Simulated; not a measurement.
# La6I6Ru2, a composed functional: a self-consistent calculation at fixed positions

Program: an electronic-structure code (development build), plane waves with its own PAW datasets. The cell is strained, with displaced atoms. It was generated, and needn't be a real material.

## Input

Lengths are in Å, energies in eV and positions fractional. Keys for the starting density, mixing and convergence are left out.

```yaml
crystal:
  lattice:
    - [9.60480206, -0.18218577, -0.05002807]
    - [-0.08476328, 4.48839455, -0.02701354]
    - [-0.83313039, -0.06298129, 12.75556496]
  atoms:
    - { symbol: La, position: [0.10063295, 0.24538414, 0.89426977] }
    - { symbol: La, position: [0.90055581, 0.7439981, 0.10026878] }
    - { symbol: La, position: [0.12381791, 0.24579891, 0.33409302] }
    - { symbol: La, position: [0.87676612, 0.76142376, 0.65923229] }
    - { symbol: La, position: [0.31814772, 0.74280376, 0.10862602] }
    - { symbol: La, position: [0.67830631, 0.25774235, 0.87884793] }
    - { symbol: I, position: [0.40106044, 0.7442657, 0.86329182] }
    - { symbol: I, position: [0.60826129, 0.26296037, 0.13291424] }
    - { symbol: I, position: [0.37779963, 0.73655078, 0.38320301] }
    - { symbol: I, position: [0.62894057, 0.25018062, 0.6149578] }
    - { symbol: I, position: [0.12894677, 0.25446423, 0.62665013] }
    - { symbol: I, position: [0.86389944, 0.74340975, 0.37978498] }
    - { symbol: Ru, position: [0.11270263, 0.2513446, 0.12241008] }
    - { symbol: Ru, position: [0.8781067, 0.72117, 0.88320645] }
kpoints:
  mp_grid: { grid: [2, 4, 2], shift: [0.0, 0.5, 0.5] }
magnetization:
  spin_polarized: false
scf:
  occupations: { method: fermi_dirac, width: 0.0289 }
  lower_state_search: "off"
hamiltonian:
  pseudopotentials: { kind: paw }
  xc: { exchange: rpw86, correlation: pbe }
basis:
  ecutwfc: 420
```

## Result

- Free energy: -95093.9318 eV per cell, -6792.4237 eV per atom (its zero depends on the PAW datasets)
- Energy extrapolated to zero smearing: -95093.9312 eV per cell
- Valence electrons: 200
- k-points at the start of the run: 8
- Spin: not polarised

Electrons near each atom are the smooth valence density's integral over a sphere (radii in Å: La 1.40, I 1.40, Ru 1.40). The spheres may overlap, only waves up to 11 Å⁻¹ are summed, and the values aren't ionic charges.

| Atom | Electrons |
|---|---|
| La 1 | 8.22 |
| La 2 | 8.26 |
| La 3 | 8.23 |
| La 4 | 8.19 |
| La 5 | 8.19 |
| La 6 | 8.24 |
| I 7 | 15.12 |
| I 8 | 15.11 |
| I 9 | 15.10 |
| I 10 | 15.11 |
| I 11 | 15.11 |
| I 12 | 15.10 |
| Ru 13 | 15.22 |
| Ru 14 | 15.21 |

Long-wave Fourier components of the smooth valence density, as its integral over the cell times exp(-iG·r), in electrons:

| h k l | d, Å | Re | Im |
|---|---|---|---|
| 0 0 1 | 12.750 | 17.6 | 0.83 |
| 1 0 0 | 9.576 | 17.5 | 2.20 |
| 1 0 -1 | 7.931 | 14.2 | 0.13 |
| 1 0 1 | 7.410 | -12.7 | -0.85 |
| 0 0 2 | 6.375 | 1.36 | -0.10 |
| 1 0 -2 | 5.489 | -2.12 | 4.07 |
| 1 0 2 | 5.142 | 1.60 | -0.56 |
| 2 0 0 | 4.788 | 2.61 | -0.62 |
| 2 0 -1 | 4.590 | 2.65 | -0.47 |
| 0 1 0 | 4.486 | -6.05 | -0.26 |
| 2 0 1 | 4.381 | 7.45 | -0.22 |
| 0 0 3 | 4.250 | -3.66 | -1.04 |
| 0 1 -1 | 4.248 | -6.12 | -0.33 |
| 0 1 1 | 4.215 | 1.87 | 0.22 |

This state isn't known to be the ground state.
